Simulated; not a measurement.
# TaCo2, PBE: a self-consistent calculation at fixed positions

Program: an electronic-structure code (development build), plane waves with its own PAW datasets. The cell is a known structure type with other elements put in, at an estimated volume. It was generated, and needn't be a real material.

## Input

Lengths are in Å, energies in eV and positions fractional. Keys for the starting density, mixing and convergence are left out.

```yaml
crystal:
  lattice:
    - [1.70081, 2.945888, 0.0]
    - [-1.70081, 2.945888, 0.0]
    - [0.0, 0.0, 3.542209]
  atoms:
    - { symbol: Ta, position: [0.0, 0.0, 0.0] }
    - { symbol: Co, position: [0.3333, 0.3334, 0.5] }
    - { symbol: Co, position: [0.6666, 0.6667, 0.5] }
kpoints:
  mp_grid: { grid: [6, 6, 5], shift: [0.0, 0.0, 0.5] }
magnetization:
  spin_polarized: false
scf:
  occupations: { method: fermi_dirac }
  lower_state_search: "off"
hamiltonian:
  pseudopotentials: { kind: paw }
  xc: pbe
basis:
  ecutwfc: 420
```

## Result

- Free energy: -20182.8196 eV per cell, -6727.6065 eV per atom (its zero depends on the PAW datasets)
- Energy extrapolated to zero smearing: -20182.7711 eV per cell
- Valence electrons: 47
- k-points at the start of the run: 39
- Spin: not polarised

Electrons near each atom are the smooth valence density's integral over a sphere (radii in Å: Ta 1.40, Co 1.39). The spheres may overlap, only waves up to 11 Å⁻¹ are summed, and the values aren't ionic charges.

| Atom | Electrons |
|---|---|
| Ta 1 | 11.45 |
| Co 2 | 18.53 |
| Co 3 | 18.53 |

Long-wave Fourier components of the smooth valence density, as its integral over the cell times exp(-iG·r), in electrons:

| h k l | d, Å | Re | Im |
|---|---|---|---|
| 0 0 1 | 3.542 | -19.5 | 0.00 |
| 0 1 0 | 2.946 | -6.12 | 0.00 |
| 1 0 0 | 2.946 | -6.12 | 0.00 |
| 1 1 0 | 2.946 | -6.11 | 0.00 |
| 1 0 1 | 2.265 | 14.9 | 0.00 |
| 1 0 -1 | 2.265 | 14.9 | 0.00 |
| 0 1 1 | 2.265 | 14.9 | 0.00 |
| 0 1 -1 | 2.265 | 14.9 | 0.00 |
| 1 1 1 | 2.265 | 14.9 | 0.00 |
| 1 1 -1 | 2.265 | 14.9 | 0.00 |
| 0 0 2 | 1.771 | 19.5 | 0.00 |
| 1 -1 0 | 1.701 | 18.7 | 0.01 |
| 1 2 0 | 1.701 | 18.7 | -0.01 |
| 2 1 0 | 1.701 | 18.7 | 0.01 |

This state isn't known to be the ground state.
